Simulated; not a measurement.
# KVC2O6, r2SCAN +U: a self-consistent calculation at fixed positions

Program: an electronic-structure code (development build), plane waves with its own PAW datasets. The cell is a known structure type with other elements put in, at an estimated volume. It was generated, and needn't be a real material.

## Input

Lengths are in Å, energies in eV and positions fractional. Keys for the starting density, mixing and convergence are left out.

```yaml
crystal:
  lattice:
    - [4.93439125, 0.0, 0.0]
    - [-2.46719513, 4.27330844, 0.0]
    - [0.0, -2.84886899, 5.4924821]
  atoms:
    - { symbol: K, position: [0.0, 0.0, 0.0] }
    - { symbol: V, position: [0.5, 0.0, 0.5] }
    - { symbol: C, position: [0.2391, 0.4782, 0.7173] }
    - { symbol: C, position: [0.7609, 0.5218, 0.2827] }
    - { symbol: O, position: [0.3883, 0.3377, 0.726] }
    - { symbol: O, position: [0.3883, 0.7766, 0.726] }
    - { symbol: O, position: [0.9494, 0.3377, 0.726] }
    - { symbol: O, position: [0.6117, 0.6623, 0.274] }
    - { symbol: O, position: [0.0506, 0.6623, 0.274] }
    - { symbol: O, position: [0.6117, 0.2234, 0.274] }
kpoints:
  mp_grid: { grid: [4, 5, 4], shift: [0.0, 0.0, 0.0] }
magnetization:
  spin_polarized: false
scf:
  occupations: { method: fermi_dirac, width: 0.0863 }
  lower_state_search: "off"
hamiltonian:
  pseudopotentials: { kind: paw }
  xc: r2scan
  hubbard:
    projectors: all-electron-ortho-atomic
    sites: [{ species: V, l: d, u: 5.8, j: 0.83 }]
basis:
  ecutwfc: 500
```

## Result

- Free energy: -8372.5234 eV per cell, -837.2523 eV per atom (its zero depends on the PAW datasets)
- Energy extrapolated to zero smearing: -8372.5234 eV per cell
- Valence electrons: 66
- k-points at the start of the run: 42
- Spin: not polarised

Electrons near each atom are the smooth valence density's integral over a sphere (radii in Å: K 1.40, V 1.40, C 1.06, O 0.95). The spheres may overlap, only waves up to 11 Å⁻¹ are summed, and the values aren't ionic charges.

| Atom | Electrons |
|---|---|
| K 1 | 7.85 |
| V 2 | 12.40 |
| C 3 | 6.38 |
| C 4 | 6.38 |
| O 5 | 6.07 |
| O 6 | 6.07 |
| O 7 | 6.07 |
| O 8 | 6.07 |
| O 9 | 6.07 |
| O 10 | 6.07 |

Eigenvalues of the Hubbard occupation matrices (for one spin):

- V 2 3d: 0.10 0.10 0.20 0.20 0.98

Long-wave Fourier components of the smooth valence density, as its integral over the cell times exp(-iG·r), in electrons:

| h k l | d, Å | Re | Im |
|---|---|---|---|
| 0 0 1 | 5.492 | -9.82 | 0.00 |
| 0 1 -1 | 4.136 | -9.08 | 0.00 |
| 1 0 0 | 4.136 | -9.08 | 0.00 |
| 1 -1 0 | 4.136 | -9.08 | 0.00 |
| 0 1 0 | 3.793 | 1.69 | 0.00 |
| 1 0 -1 | 3.793 | 1.69 | 0.00 |
| 1 -1 1 | 3.793 | 1.69 | 0.00 |
| 0 1 -2 | 2.966 | 26.2 | 0.00 |
| 1 0 1 | 2.966 | 26.2 | 0.00 |
| 1 -1 -1 | 2.966 | 26.2 | 0.00 |
| 0 0 2 | 2.746 | -15.6 | 0.00 |
| 0 1 1 | 2.610 | 5.18 | 0.00 |
| 1 0 -2 | 2.610 | 5.17 | 0.00 |
| 1 -1 2 | 2.610 | 5.17 | 0.00 |

This state isn't known to be the ground state.
